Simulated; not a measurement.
# Bi2CO5, r2SCAN: a self-consistent calculation at fixed positions

Program: an electronic-structure code (development build), plane waves with its own PAW datasets. The cell is strained, with displaced atoms. It was generated, and needn't be a real material.

## Input

Lengths are in Å, energies in eV and positions fractional. Keys for the starting density, mixing and convergence are left out.

```yaml
crystal:
  lattice:
    - [-0.041231, 3.806141, -0.041696]
    - [4.162316, -0.041263, 0.061974]
    - [1.950905, 1.95626, -6.809698]
  atoms:
    - { symbol: Bi, position: [0.013324, 0.995643, 0.995407] }
    - { symbol: Bi, position: [0.684008, 0.674549, 0.629826] }
    - { symbol: C, position: [0.331096, 0.343267, 0.318243] }
    - { symbol: O, position: [0.599463, 0.110353, 0.789972] }
    - { symbol: O, position: [0.116992, 0.589961, 0.794205] }
    - { symbol: O, position: [0.576979, 0.297214, 0.395006] }
    - { symbol: O, position: [0.007747, 0.315261, 0.39378] }
    - { symbol: O, position: [0.440813, 0.433454, 0.123405] }
kpoints:
  mp_grid: { grid: [5, 5, 3], shift: [0.0, 0.5, 0.5] }
magnetization:
  spin_polarized: false
scf:
  occupations: { method: fermi_dirac }
  lower_state_search: "off"
hamiltonian:
  pseudopotentials: { kind: paw }
  xc: r2scan
basis:
  ecutwfc: 500
```

## Result

- Free energy: -27909.4954 eV per cell, -3488.6869 eV per atom (its zero depends on the PAW datasets)
- Energy extrapolated to zero smearing: -27909.4696 eV per cell
- Valence electrons: 64
- k-points at the start of the run: 38
- Spin: not polarised

Electrons near each atom are the smooth valence density's integral over a sphere (radii in Å: Bi 1.40, C 1.06, O 0.95). The spheres may overlap, only waves up to 11 Å⁻¹ are summed, and the values aren't ionic charges.

| Atom | Electrons |
|---|---|
| Bi 1 | 12.46 |
| Bi 2 | 12.66 |
| C 3 | 6.57 |
| O 4 | 5.65 |
| O 5 | 5.69 |
| O 6 | 6.15 |
| O 7 | 6.19 |
| O 8 | 5.89 |

Long-wave Fourier components of the smooth valence density, as the integral over the cell of the density times exp(-iG·r), in electrons:

| h k l | d, Å | Re | Im |
|---|---|---|---|
| 0 0 1 | 6.816 | 0.67 | 6.60 |
| 0 1 0 | 4.013 | -4.74 | -5.37 |
| 0 1 1 | 3.945 | -2.48 | 4.63 |
| 1 0 1 | 3.685 | 0.88 | -7.78 |
| 1 0 0 | 3.645 | -0.07 | 5.47 |
| 0 0 2 | 3.408 | 0.95 | 2.73 |
| 0 1 -1 | 3.116 | 23.4 | -1.85 |
| 0 1 2 | 3.023 | 22.9 | 3.27 |
| 1 0 2 | 2.948 | 14.1 | 8.19 |
| 1 0 -1 | 2.887 | 12.8 | -8.44 |
| 1 -1 0 | 2.836 | 10.0 | -1.07 |
| 1 1 1 | 2.780 | 10.7 | 0.43 |
| 1 -1 1 | 2.654 | 3.62 | -6.31 |
| 1 -1 -1 | 2.585 | 3.89 | 5.49 |

This state isn't known to be the ground state.
